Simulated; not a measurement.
# Pt2Ba2, r2SCAN: a self-consistent calculation at fixed positions

Program: an electronic-structure code (development build), plane waves with its own PAW datasets. The cell is strained, with displaced atoms. It was generated, and needn't be a real material.

## Input

Lengths are in Å, energies in eV and positions fractional. Keys for the starting density, mixing and convergence are left out.

```yaml
crystal:
  lattice:
    - [2.461006, 4.575609, -0.089849]
    - [-2.695078, 4.71075, 0.002306]
    - [-0.09877, -0.054171, 5.142215]
  atoms:
    - { symbol: Pt, position: [0.997024, 0.996877, 0.991034] }
    - { symbol: Pt, position: [0.004091, 0.002826, 0.490623] }
    - { symbol: Ba, position: [0.358417, 0.32282, 0.251814] }
    - { symbol: Ba, position: [0.668994, 0.652719, 0.739826] }
kpoints:
  mp_grid: { grid: [4, 4, 4], shift: [0.0, 0.0, 0.5] }
magnetization:
  spin_polarized: false
scf:
  occupations: { method: methfessel_paxton, width: 0.2489 }
  lower_state_search: "off"
hamiltonian:
  pseudopotentials: { kind: paw }
  xc: r2scan
basis:
  ecutwfc: 500
```

## Result

- Free energy: -37005.8856 eV per cell, -9251.4714 eV per atom (its zero depends on the PAW datasets)
- Energy extrapolated to zero smearing: -37005.8816 eV per cell
- Valence electrons: 56
- k-points at the start of the run: 32
- Spin: not polarised

Electrons near each atom are the smooth valence density's integral over a sphere (radii in Å: Pt 1.40, Ba 1.40). The spheres may overlap, only waves up to 11 Å⁻¹ are summed, and the values aren't ionic charges.

| Atom | Electrons |
|---|---|
| Pt 1 | 17.07 |
| Pt 2 | 17.10 |
| Ba 3 | 7.40 |
| Ba 4 | 7.39 |

Long-wave Fourier components of the smooth valence density, as the integral over the cell of the density times exp(-iG·r), in electrons:

| h k l | d, Å | Re | Im |
|---|---|---|---|
| 0 0 1 | 5.139 | -0.49 | -0.05 |
| 1 1 0 | 4.638 | 24.0 | -0.03 |
| 0 1 0 | 4.604 | 23.0 | -0.45 |
| 1 0 0 | 4.405 | 22.1 | 0.46 |
| 1 1 -1 | 3.480 | -7.63 | 1.32 |
| 0 1 1 | 3.469 | -7.26 | -0.30 |
| 1 0 -1 | 3.417 | 7.21 | -0.23 |
| 1 1 1 | 3.407 | 7.68 | 1.10 |
| 0 1 -1 | 3.390 | 7.37 | 0.85 |
| 1 0 1 | 3.276 | -6.47 | 0.87 |
| 1 2 0 | 2.713 | 25.0 | 0.33 |
| 2 1 0 | 2.592 | 23.3 | -0.56 |
| 1 -1 0 | 2.574 | 23.1 | -0.85 |
| 0 0 2 | 2.569 | 13.4 | 1.86 |

This state isn't known to be the ground state.
